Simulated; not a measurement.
# Li2O2Cu, PBE +U: a self-consistent calculation at fixed positions

Program: an electronic-structure code (development build), plane waves with its own PAW datasets. The cell is strained, with displaced atoms. It was generated, and needn't be a real material.

## Input

Lengths are in Å, energies in eV and positions fractional. Keys for the starting density, mixing and convergence are left out.

```yaml
crystal:
  lattice:
    - [0.04424, 2.96518, -0.008868]
    - [3.665968, 0.05657, 0.045187]
    - [1.797105, 1.52543, -4.80077]
  atoms:
    - { symbol: Li, position: [0.693459, 0.695675, 0.56116] }
    - { symbol: Li, position: [0.259071, 0.298404, 0.471639] }
    - { symbol: O, position: [0.65552, 0.181194, 0.693072] }
    - { symbol: O, position: [0.361912, 0.883062, 0.271278] }
    - { symbol: Cu, position: [0.025684, 0.008237, 0.993755] }
kpoints:
  mp_grid: { grid: [6, 5, 4], shift: [0.0, 0.0, 0.0] }
magnetization:
  spin_polarized: true
scf:
  occupations: { method: fermi_dirac }
hamiltonian:
  pseudopotentials: { kind: paw }
  xc: pbe
  hubbard:
    projectors: all-electron-ortho-atomic
    sites: [{ species: Cu, l: d, u_eff: 2.98 }]
    double_counting: amf
basis:
  ecutwfc: 420
```

## Result

- Free energy: -8171.3446 eV per cell, -1634.2689 eV per atom (its zero depends on the PAW datasets)
- Energy extrapolated to zero smearing: -8171.3444 eV per cell
- Valence electrons: 37
- k-points at the start of the run: 62
- Spin: collinear
- Total spin moment of the cell: about 1.0 μB

Electrons near each atom are the smooth valence density's integral over a sphere (radii in Å: Li 1.40, O 0.95, Cu 1.40). The spheres may overlap, only waves up to 11 Å⁻¹ are summed, and the values aren't ionic charges. The spin moments are the program's own, from other spheres that don't overlap.

| Atom | Electrons | Spin moment, μB |
|---|---|---|
| Li 1 | 3.87 | 0.00 |
| Li 2 | 4.13 | 0.00 |
| O 3 | 5.72 | 0.12 |
| O 4 | 5.66 | 0.17 |
| Cu 5 | 18.63 | 0.67 |

Eigenvalues of the Hubbard occupation matrices (spin up; spin down):

- Cu 5 3d: 0.97 0.99 1.00 1.00 1.00; 0.37 0.97 1.00 1.00 1.00

Long-wave Fourier components of the smooth valence density, as its integral over the cell times exp(-iG·r), in electrons:

| h k l | d, Å | Re | Im |
|---|---|---|---|
| 0 0 1 | 4.818 | 9.57 | 0.81 |
| 0 1 0 | 3.453 | 19.6 | -2.03 |
| 0 1 1 | 3.397 | 21.5 | -0.73 |
| 1 0 1 | 2.838 | 8.20 | -2.06 |
| 1 0 0 | 2.828 | 7.84 | -2.06 |
| 0 1 -1 | 2.445 | 8.03 | 1.25 |
| 0 0 2 | 2.409 | 9.18 | -1.08 |
| 0 1 2 | 2.386 | 6.78 | 0.07 |
| 1 1 1 | 2.340 | 8.44 | -0.93 |
| 1 -1 0 | 2.271 | 8.57 | -1.99 |
| 1 0 2 | 2.185 | 19.3 | -0.03 |
| 1 0 -1 | 2.171 | 19.4 | -3.08 |
| 1 1 0 | 2.113 | 10.8 | -3.42 |
| 1 1 2 | 2.096 | 9.89 | -1.52 |

This state isn't known to be the ground state.
